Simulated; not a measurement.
# Ni3Mn, PBE0: a self-consistent calculation at fixed positions

Program: an electronic-structure code (development build), plane waves with its own PAW datasets. The cell is a crystal's, with a point defect. It was generated, and needn't be a real material.

## Input

Lengths are in Å, energies in eV and positions fractional. Keys for the starting density, mixing and convergence are left out.

```yaml
crystal:
  lattice:
    - [3.700327, 0.006703, -0.020766]
    - [0.006703, 3.672195, 0.008432]
    - [-0.020766, 0.008432, 3.660321]
  atoms:
    - { symbol: Ni, position: [0.011667, 0.510985, 0.540922], spin: 2.0 }
    - { symbol: Mn, position: [0.503388, 0.00579, 0.471575], spin: 4.5 }
    - { symbol: Ni, position: [0.50101, 0.486172, 0.98098], spin: 2.0 }
    - { symbol: Ni, position: [0.011433, 0.023187, 0.986642], spin: 2.0 }
kpoints:
  mp_grid: { grid: [5, 5, 5], shift: [0, 0, 0] }
magnetization:
  spin_polarized: true
scf:
  occupations: { method: fermi_dirac }
hamiltonian:
  pseudopotentials: { kind: paw }
  xc: pbe0
basis:
  ecutwfc: 420
```

## Result

- Free energy: -21412.3419 eV per cell, -5353.0855 eV per atom (its zero depends on the PAW datasets)
- Energy extrapolated to zero smearing: -21412.3364 eV per cell
- Valence electrons: 69
- k-points at the start of the run: 63
- Spin: collinear
- Total spin moment of the cell: about 7.0 μB

Electrons near each atom are the smooth valence density's integral over a sphere (radii in Å: Ni 1.38, Mn 1.40). The spheres may overlap, only waves up to 11 Å⁻¹ are summed, and the values aren't ionic charges. The spin moments are the program's own, from other spheres that don't overlap.

| Atom | Electrons | Spin moment, μB |
|---|---|---|
| Ni 1 | 17.65 | 1.20 |
| Mn 2 | 14.43 | 4.02 |
| Ni 3 | 17.76 | 0.95 |
| Ni 4 | 17.75 | 0.97 |

Long-wave Fourier components of the smooth valence density, as its integral over the cell times exp(-iG·r), in electrons:

| h k l | d, Å | Re | Im |
|---|---|---|---|
| 1 0 0 | 3.700 | 3.18 | -1.82 |
| 0 1 0 | 3.672 | -3.33 | -2.85 |
| 0 0 1 | 3.660 | 3.85 | 4.74 |
| 1 0 -1 | 2.617 | -3.21 | -4.57 |
| 1 1 0 | 2.611 | 3.08 | 0.63 |
| 1 -1 0 | 2.602 | 3.19 | -0.35 |
| 0 1 1 | 2.598 | 2.86 | -8.73 |
| 1 0 1 | 2.588 | -2.53 | 4.27 |
| 0 1 -1 | 2.586 | 2.85 | 1.89 |
| 1 -1 -1 | 2.132 | 40.3 | -1.01 |
| 1 1 -1 | 2.130 | 40.2 | -4.31 |
| 1 1 1 | 2.121 | 39.6 | -2.57 |
| 1 -1 1 | 2.109 | 40.0 | 0.71 |
| 2 0 0 | 1.850 | 36.0 | -3.25 |

This state isn't known to be the ground state.
